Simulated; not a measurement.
# NdS2Rb, a composed functional: a self-consistent calculation at fixed positions

Program: an electronic-structure code (development build), plane waves with its own PAW datasets. The cell is a known structure type with other elements put in, at an estimated volume. It was generated, and needn't be a real material.

## Input

Lengths are in Å, energies in eV and positions fractional. Keys for the starting density, mixing and convergence are left out.

```yaml
crystal:
  lattice:
    - [2.115748, 3.664581, 0.0]
    - [-2.115748, 3.664581, 0.0]
    - [0.0, -2.443054, 7.585622]
  atoms:
    - { symbol: Nd, position: [0.5, 0.5, 0.5] }
    - { symbol: S, position: [0.2334, 0.2334, 0.7002] }
    - { symbol: S, position: [0.7666, 0.7666, 0.2998] }
    - { symbol: Rb, position: [0.0, 0.0, 0.0] }
kpoints:
  mp_grid: { grid: [5, 5, 3], shift: [0.0, 0.0, 0.0] }
magnetization:
  spin_polarized: false
scf:
  occupations: { method: fermi_dirac, width: 0.0211 }
  lower_state_search: "off"
hamiltonian:
  pseudopotentials: { kind: paw }
  xc:
    exchange: { pbe: { weight: 1.0, kappa: 0.552, mu: 0.1402 } }
    correlation: lda
basis:
  ecutwfc: 420
```

## Result

- Free energy: -12376.3611 eV per cell, -3094.0903 eV per atom (its zero depends on the PAW datasets)
- Energy extrapolated to zero smearing: -12376.3388 eV per cell
- Valence electrons: 35
- k-points at the start of the run: 24
- Spin: not polarised

Electrons near each atom are the smooth valence density's integral over a sphere (radii in Å: Nd 1.40, S 1.32, Rb 1.40). The spheres may overlap, only waves up to 11 Å⁻¹ are summed, and the values aren't ionic charges.

| Atom | Electrons |
|---|---|
| Nd 1 | 11.46 |
| S 2 | 5.36 |
| S 3 | 5.36 |
| Rb 4 | 7.48 |

Long-wave Fourier components of the smooth valence density, as its integral over the cell times exp(-iG·r), in electrons:

| h k l | d, Å | Re | Im |
|---|---|---|---|
| 0 0 1 | 7.586 | -7.71 | 0.00 |
| 0 0 2 | 3.793 | 7.63 | 0.00 |
| 0 1 0 | 3.618 | -2.07 | 0.00 |
| 1 0 0 | 3.618 | -2.07 | 0.00 |
| 1 1 -1 | 3.618 | -2.07 | 0.00 |
| 0 1 -1 | 3.488 | 6.04 | 0.00 |
| 1 0 -1 | 3.488 | 6.04 | 0.00 |
| 1 1 0 | 3.488 | 6.04 | 0.00 |
| 0 1 1 | 3.081 | 16.3 | 0.00 |
| 1 0 1 | 3.081 | 16.3 | 0.00 |
| 1 1 -2 | 3.081 | 16.3 | 0.00 |
| 0 1 -2 | 2.854 | 0.19 | 0.00 |
| 1 0 -2 | 2.854 | 0.19 | 0.00 |
| 1 1 1 | 2.854 | 0.19 | 0.00 |

This state isn't known to be the ground state.
